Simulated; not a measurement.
# Nb5Sr2O9, PBE: a self-consistent calculation at fixed positions

Program: an electronic-structure code (development build), plane waves with its own PAW datasets. The cell is strained, with displaced atoms. It was generated, and needn't be a real material.

## Input

Lengths are in Å, energies in eV and positions fractional. Keys for the starting density, mixing and convergence are left out.

```yaml
crystal:
  lattice:
    - [4.054832, 0.033032, -0.055719]
    - [0.033032, 4.157995, -0.019134]
    - [-0.162063, -0.055653, 12.184462]
  atoms:
    - { symbol: Nb, position: [0.014226, 0.501435, 0.495416] }
    - { symbol: Nb, position: [0.488679, 0.000122, 0.502838] }
    - { symbol: Nb, position: [0.494535, 0.498859, 0.3383] }
    - { symbol: Nb, position: [0.50039, 0.492066, 0.66861] }
    - { symbol: Nb, position: [0.508459, 0.478096, 0.001819] }
    - { symbol: Sr, position: [0.011587, 0.00181, 0.167042] }
    - { symbol: Sr, position: [0.998621, 0.007659, 0.83371] }
    - { symbol: O, position: [0.975769, 0.004706, 0.502113] }
    - { symbol: O, position: [0.984422, 0.501769, 0.321092] }
    - { symbol: O, position: [0.510105, 0.99171, 0.316] }
    - { symbol: O, position: [0.995669, 0.499448, 0.67903] }
    - { symbol: O, position: [0.497645, 0.999963, 0.67537] }
    - { symbol: O, position: [0.499937, 0.517459, 0.158123] }
    - { symbol: O, position: [0.50864, 0.488893, 0.845485] }
    - { symbol: O, position: [0.002893, 0.49692, 0.001548] }
    - { symbol: O, position: [0.498035, 0.013162, 0.001313] }
kpoints:
  mp_grid: { grid: [5, 4, 2], shift: [0.0, 0.5, 0.5] }
magnetization:
  spin_polarized: false
scf:
  occupations: { method: fermi_dirac }
  lower_state_search: "off"
hamiltonian:
  pseudopotentials: { kind: paw }
  xc: pbe
basis:
  ecutwfc: 420
```

## Result

- Free energy: -34974.4815 eV per cell, -2185.9051 eV per atom (its zero depends on the PAW datasets)
- Energy extrapolated to zero smearing: -34974.4249 eV per cell
- Valence electrons: 139
- k-points at the start of the run: 20
- Spin: not polarised

Electrons near each atom are the smooth valence density's integral over a sphere (radii in Å: Nb 1.40, Sr 1.40, O 0.95). The spheres may overlap, only waves up to 11 Å⁻¹ are summed, and the values aren't ionic charges.

| Atom | Electrons |
|---|---|
| Nb 1 | 11.82 |
| Nb 2 | 11.90 |
| Nb 3 | 11.83 |
| Nb 4 | 11.84 |
| Nb 5 | 12.22 |
| Sr 6 | 8.00 |
| Sr 7 | 7.99 |
| O 8 | 5.87 |
| O 9 | 5.79 |
| O 10 | 5.72 |
| O 11 | 5.77 |
| O 12 | 5.77 |
| O 13 | 5.75 |
| O 14 | 5.76 |
| O 15 | 5.75 |
| O 16 | 5.73 |

Long-wave Fourier components of the smooth valence density, as its integral over the cell times exp(-iG·r), in electrons:

| h k l | d, Å | Re | Im |
|---|---|---|---|
| 0 0 1 | 12.181 | -13.4 | -0.28 |
| 0 0 2 | 6.090 | 12.6 | -0.17 |
| 0 1 0 | 4.157 | -19.7 | -2.21 |
| 0 0 3 | 4.060 | 11.0 | -0.59 |
| 1 0 0 | 4.053 | -19.6 | 0.12 |
| 0 1 -1 | 3.945 | -5.63 | -1.86 |
| 0 1 1 | 3.924 | -2.43 | -1.30 |
| 1 0 -1 | 3.877 | -3.85 | 0.91 |
| 1 0 1 | 3.815 | -4.36 | 0.45 |
| 0 1 -2 | 3.448 | 2.16 | -0.12 |
| 0 1 2 | 3.420 | 3.01 | -2.97 |
| 1 0 -2 | 3.417 | 3.53 | -1.38 |
| 1 0 2 | 3.333 | 1.78 | 0.05 |
| 0 0 4 | 3.045 | 12.3 | 0.28 |

This state isn't known to be the ground state.
